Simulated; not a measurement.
# Eu4Si2S8, r2SCAN +U: a self-consistent calculation at fixed positions

Program: an electronic-structure code (development build), plane waves with its own PAW datasets. The cell is a known structure type with other elements put in, then strained and with its atoms displaced. It was generated, and needn't be a real material.

## Input

Lengths are in Å, energies in eV and positions fractional. Keys for the starting density, mixing and convergence are left out.

```yaml
crystal:
  lattice:
    - [6.324274, -0.005549, 0.043192]
    - [-0.005684, 6.55553, 0.022441]
    - [-2.526529, 0.030068, 8.10083]
  atoms:
    - { symbol: Eu, position: [0.259505, 0.225838, 0.458319] }
    - { symbol: Eu, position: [0.733139, 0.710195, 0.552338] }
    - { symbol: Si, position: [0.731174, 0.177076, 0.322185] }
    - { symbol: Si, position: [0.296302, 0.677955, 0.680499] }
    - { symbol: Eu, position: [0.229261, 0.199138, 0.933331] }
    - { symbol: Eu, position: [0.779197, 0.694062, 0.071306] }
    - { symbol: S, position: [0.502801, 0.939433, 0.706214] }
    - { symbol: S, position: [0.522317, 0.431158, 0.293319] }
    - { symbol: S, position: [0.519607, 0.444561, 0.728298] }
    - { symbol: S, position: [0.474491, 0.940415, 0.257635] }
    - { symbol: S, position: [0.920027, 0.17762, 0.174535] }
    - { symbol: S, position: [0.093773, 0.685785, 0.839791] }
    - { symbol: S, position: [0.096445, 0.635465, 0.439548] }
    - { symbol: S, position: [0.911003, 0.1392, 0.56442] }
kpoints:
  mp_grid: { grid: [3, 3, 3], shift: [0.5, 0.5, 0.5] }
magnetization:
  spin_polarized: false
scf:
  occupations: { method: fermi_dirac, width: 0.0999 }
hamiltonian:
  pseudopotentials: { kind: paw }
  xc: r2scan
  hubbard: { projectors: atomic, sites: [{ species: Eu, l: f, u_eff: 7.47 }] }
basis:
  ecutwfc: 500
```

## Result

- Free energy: -43629.8421 eV per cell, -3116.4173 eV per atom (its zero depends on the PAW datasets)
- Energy extrapolated to zero smearing: -43629.5930 eV per cell
- Valence electrons: 124
- k-points at the start of the run: 14
- Spin: not polarised

Electrons near each atom are the smooth valence density's integral over a sphere (radii in Å: Eu 1.40, Si 1.40, S 1.32). The spheres may overlap, only waves up to 11 Å⁻¹ are summed, and the values aren't ionic charges.

| Atom | Electrons |
|---|---|
| Eu 1 | 14.67 |
| Eu 2 | 14.63 |
| Si 3 | 4.50 |
| Si 4 | 4.38 |
| Eu 5 | 14.64 |
| Eu 6 | 14.64 |
| S 7 | 5.53 |
| S 8 | 5.54 |
| S 9 | 5.58 |
| S 10 | 5.42 |
| S 11 | 5.61 |
| S 12 | 5.47 |
| S 13 | 5.55 |
| S 14 | 5.58 |

Eigenvalues of the Hubbard occupation matrices (for one spin):

- Eu 1 4f: 0.01 0.01 0.01 0.03 1.00 1.00 1.00
- Eu 2 4f: 0.01 0.01 0.01 0.03 1.00 1.00 1.00
- Eu 5 4f: 0.00 0.00 0.00 0.39 1.00 1.00 1.00
- Eu 6 4f: 0.00 0.00 0.00 0.40 1.00 1.00 1.00

Long-wave Fourier components of the smooth valence density, as its integral over the cell times exp(-iG·r), in electrons:

| h k l | d, Å | Re | Im |
|---|---|---|---|
| 0 0 1 | 8.118 | -13.0 | 0.41 |
| 0 1 0 | 6.555 | -1.62 | -0.51 |
| 1 0 0 | 6.050 | -2.06 | -0.06 |
| 1 0 -1 | 5.713 | -3.11 | 0.81 |
| 0 1 1 | 5.117 | -4.61 | -0.47 |
| 0 1 -1 | 5.083 | 7.09 | 2.22 |
| 1 1 0 | 4.447 | -35.6 | -8.44 |
| 1 -1 0 | 4.445 | 36.2 | -7.57 |
| 1 -1 -1 | 4.317 | -0.10 | -7.46 |
| 1 1 -1 | 4.298 | -0.66 | -3.51 |
| 1 0 1 | 4.289 | 13.7 | -1.41 |
| 0 0 2 | 4.059 | 19.9 | -2.22 |
| 1 0 -2 | 3.944 | -17.8 | -3.00 |
| 1 1 1 | 3.596 | -1.89 | -3.37 |

This state isn't known to be the ground state.
